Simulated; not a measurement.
# In2Te4K2, a composed functional: a self-consistent calculation at fixed positions

Program: an electronic-structure code (development build), plane waves with its own PAW datasets. The cell is a known structure type with other elements put in, at an estimated volume, with no exact symmetry. It was generated, and needn't be a real material.

## Input

Lengths are in Å, energies in eV and positions fractional. Keys for the starting density, mixing and convergence are left out.

```yaml
crystal:
  lattice:
    - [-4.1575431, 4.18782824, 3.66100611]
    - [4.15527087, -4.15148647, 3.61648889]
    - [4.16249001, 4.15643438, -3.61910779]
  atoms:
    - { symbol: In, position: [0.763591, 0.30581, 0.540236] }
    - { symbol: In, position: [0.240421, 0.730608, 0.499101] }
    - { symbol: Te, position: [0.64672, 0.158802, 0.878632] }
    - { symbol: Te, position: [0.164643, 0.315985, 0.46512] }
    - { symbol: Te, position: [0.340251, 0.843498, 0.165806] }
    - { symbol: Te, position: [0.784589, 0.628412, 0.498354] }
    - { symbol: K, position: [0.251938, 0.280331, 0.029728] }
    - { symbol: K, position: [0.717835, 0.749307, 0.971925] }
kpoints:
  mp_grid: { grid: [3, 4, 3], shift: [0.5, 0.0, 0.0] }
magnetization:
  spin_polarized: false
scf:
  occupations: { method: fermi_dirac, width: 0.0251 }
  lower_state_search: "off"
hamiltonian:
  pseudopotentials: { kind: paw }
  xc: { exchange: r2scan, correlation: pbe }
basis:
  ecutwfc: 500
```

## Result

- Free energy: -42290.7647 eV per cell, -5286.3456 eV per atom (its zero depends on the PAW datasets)
- Energy extrapolated to zero smearing: -42290.7647 eV per cell
- Valence electrons: 108
- k-points at the start of the run: 19
- Spin: not polarised

Electrons near each atom are the smooth valence density's integral over a sphere (radii in Å: In 1.40, Te 1.40, K 1.40). The spheres may overlap, only waves up to 11 Å⁻¹ are summed, and the values aren't ionic charges.

| Atom | Electrons |
|---|---|
| In 1 | 11.66 |
| In 2 | 11.47 |
| Te 3 | 14.16 |
| Te 4 | 14.24 |
| Te 5 | 14.18 |
| Te 6 | 14.44 |
| K 7 | 7.86 |
| K 8 | 7.86 |

Long-wave Fourier components of the smooth valence density, as the integral over the cell of the density times exp(-iG·r), in electrons:

| h k l | d, Å | Re | Im |
|---|---|---|---|
| 0 0 1 | 5.894 | -17.2 | -2.91 |
| 1 -1 0 | 5.887 | -18.7 | -0.95 |
| 1 0 0 | 5.512 | -5.61 | 0.75 |
| 1 0 -1 | 5.479 | 2.74 | 1.33 |
| 0 1 0 | 5.475 | -6.29 | -2.01 |
| 0 1 -1 | 5.457 | 12.2 | -0.17 |
| 1 -1 1 | 4.172 | 5.63 | 2.06 |
| 1 -1 -1 | 4.159 | -0.48 | 5.53 |
| 1 1 -1 | 3.639 | 12.5 | 8.21 |
| 1 0 1 | 3.332 | -35.9 | -0.42 |
| 2 -1 0 | 3.330 | 32.2 | 3.76 |
| 0 1 1 | 3.320 | 32.0 | -1.35 |
| 2 -1 -1 | 3.319 | -27.5 | -2.35 |
| 1 0 -2 | 3.310 | 21.4 | 5.36 |

This state isn't known to be the ground state.
